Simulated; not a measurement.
# SnLuPd2, LDA: a self-consistent calculation at fixed positions

Program: an electronic-structure code (development build), plane waves with its own PAW datasets. The cell is strained, with displaced atoms. It was generated, and needn't be a real material.

## Input

Lengths are in Å, energies in eV and positions fractional. Keys for the starting density, mixing and convergence are left out.

```yaml
crystal:
  lattice:
    - [-0.124355, 3.374281, 3.555641]
    - [3.316478, 0.031028, 3.400258]
    - [3.389968, 3.292388, -0.042462]
  atoms:
    - { symbol: Sn, position: [0.47851, 0.571059, 0.476545] }
    - { symbol: Lu, position: [0.944402, 0.032025, 0.045254] }
    - { symbol: Pd, position: [0.234722, 0.263906, 0.265968] }
    - { symbol: Pd, position: [0.737772, 0.772988, 0.782454] }
kpoints:
  mp_grid: { grid: [5, 5, 5], shift: [0.0, 0.5, 0.5] }
magnetization:
  spin_polarized: false
scf:
  occupations: { method: methfessel_paxton, width: 0.0147 }
  lower_state_search: "off"
hamiltonian:
  pseudopotentials: { kind: paw }
  xc: lda
basis:
  ecutwfc: 420
```

## Result

- Free energy: -34064.6733 eV per cell, -8516.1683 eV per atom (its zero depends on the PAW datasets)
- Energy extrapolated to zero smearing: -34064.6733 eV per cell
- Valence electrons: 75
- k-points at the start of the run: 63
- Spin: not polarised

Electrons near each atom are the smooth valence density's integral over a sphere (radii in Å: Sn 1.40, Lu 1.40, Pd 1.40). The spheres may overlap, only waves up to 11 Å⁻¹ are summed, and the values aren't ionic charges.

| Atom | Electrons |
|---|---|
| Sn 1 | 12.30 |
| Lu 2 | 22.93 |
| Pd 3 | 17.30 |
| Pd 4 | 17.29 |

Long-wave Fourier components of the smooth valence density, as its integral over the cell times exp(-iG·r), in electrons:

| h k l | d, Å | Re | Im |
|---|---|---|---|
| 1 0 0 | 4.072 | 8.91 | 5.47 |
| 0 0 1 | 3.943 | 10.4 | -7.19 |
| 1 1 1 | 3.884 | 7.15 | -0.59 |
| 0 1 0 | 3.838 | 11.0 | 0.24 |
| 1 1 0 | 3.493 | 1.20 | 0.70 |
| 0 1 1 | 3.411 | 0.29 | -4.51 |
| 1 0 1 | 3.316 | 1.56 | 5.32 |
| 1 0 -1 | 2.513 | 38.3 | 13.6 |
| 2 1 1 | 2.445 | 40.2 | 1.15 |
| 1 -1 0 | 2.394 | 36.3 | 15.0 |
| 1 2 1 | 2.374 | 36.6 | -13.9 |
| 0 1 -1 | 2.367 | 38.3 | -1.67 |
| 1 1 2 | 2.362 | 36.9 | -12.0 |
| 2 1 0 | 2.149 | 5.42 | 7.38 |

This state isn't known to be the ground state.
